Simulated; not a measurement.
# Fe4Sm2, PBE: a self-consistent calculation at fixed positions

Program: an electronic-structure code (development build), plane waves with its own PAW datasets. The cell is a known structure type with other elements put in, at an estimated volume. It was generated, and needn't be a real material.

## Input

Lengths are in Å, energies in eV and positions fractional. Keys for the starting density, mixing and convergence are left out.

```yaml
crystal:
  lattice:
    - [0.0, 3.678954, 3.678954]
    - [3.678954, 0.0, 3.678954]
    - [3.678954, 3.678954, 0.0]
  atoms:
    - { symbol: Fe, position: [0.625, 0.625, 0.625] }
    - { symbol: Fe, position: [0.125, 0.625, 0.625] }
    - { symbol: Fe, position: [0.625, 0.625, 0.125] }
    - { symbol: Fe, position: [0.625, 0.125, 0.625] }
    - { symbol: Sm, position: [0.0, 0.0, 0.0] }
    - { symbol: Sm, position: [0.25, 0.25, 0.25] }
kpoints:
  mp_grid: { grid: [4, 4, 4], shift: [0.0, 0.0, 0.0] }
magnetization:
  spin_polarized: false
scf:
  occupations: { method: fermi_dirac }
  lower_state_search: "off"
hamiltonian:
  pseudopotentials: { kind: paw }
  xc: pbe
basis:
  ecutwfc: 420
```

## Result

- Free energy: -34401.5762 eV per cell, -5733.5960 eV per atom (its zero depends on the PAW datasets)
- Energy extrapolated to zero smearing: -34400.8484 eV per cell
- Valence electrons: 96
- k-points at the start of the run: 8
- Spin: not polarised

Electrons near each atom are the smooth valence density's integral over a sphere (radii in Å: Fe 1.40, Sm 1.40). The spheres may overlap, only waves up to 11 Å⁻¹ are summed, and the values aren't ionic charges.

| Atom | Electrons |
|---|---|
| Fe 1 | 15.68 |
| Fe 2 | 15.68 |
| Fe 3 | 15.68 |
| Fe 4 | 15.68 |
| Sm 5 | 13.88 |
| Sm 6 | 13.88 |

Long-wave Fourier components of the smooth valence density, as its integral over the cell times exp(-iG·r), in electrons:

| h k l | d, Å | Re | Im |
|---|---|---|---|
| 0 0 1 | 4.248 | -7.55 | 7.55 |
| 0 1 0 | 4.248 | -7.55 | 7.55 |
| 1 0 0 | 4.248 | -7.55 | 7.55 |
| 1 1 1 | 4.248 | -7.55 | -7.55 |
| 0 1 -1 | 2.601 | 14.7 | 0.00 |
| 1 0 -1 | 2.601 | 14.7 | 0.00 |
| 1 1 2 | 2.601 | 14.7 | 0.00 |
| 1 -1 0 | 2.601 | 14.7 | 0.00 |
| 1 2 1 | 2.601 | 14.7 | 0.00 |
| 2 1 1 | 2.601 | 14.7 | 0.00 |
| 0 1 2 | 2.219 | 19.0 | 19.0 |
| 0 2 1 | 2.219 | 19.0 | 19.0 |
| 1 0 2 | 2.219 | 19.0 | 19.0 |
| 1 1 -1 | 2.219 | 19.0 | -19.0 |

This state isn't known to be the ground state.
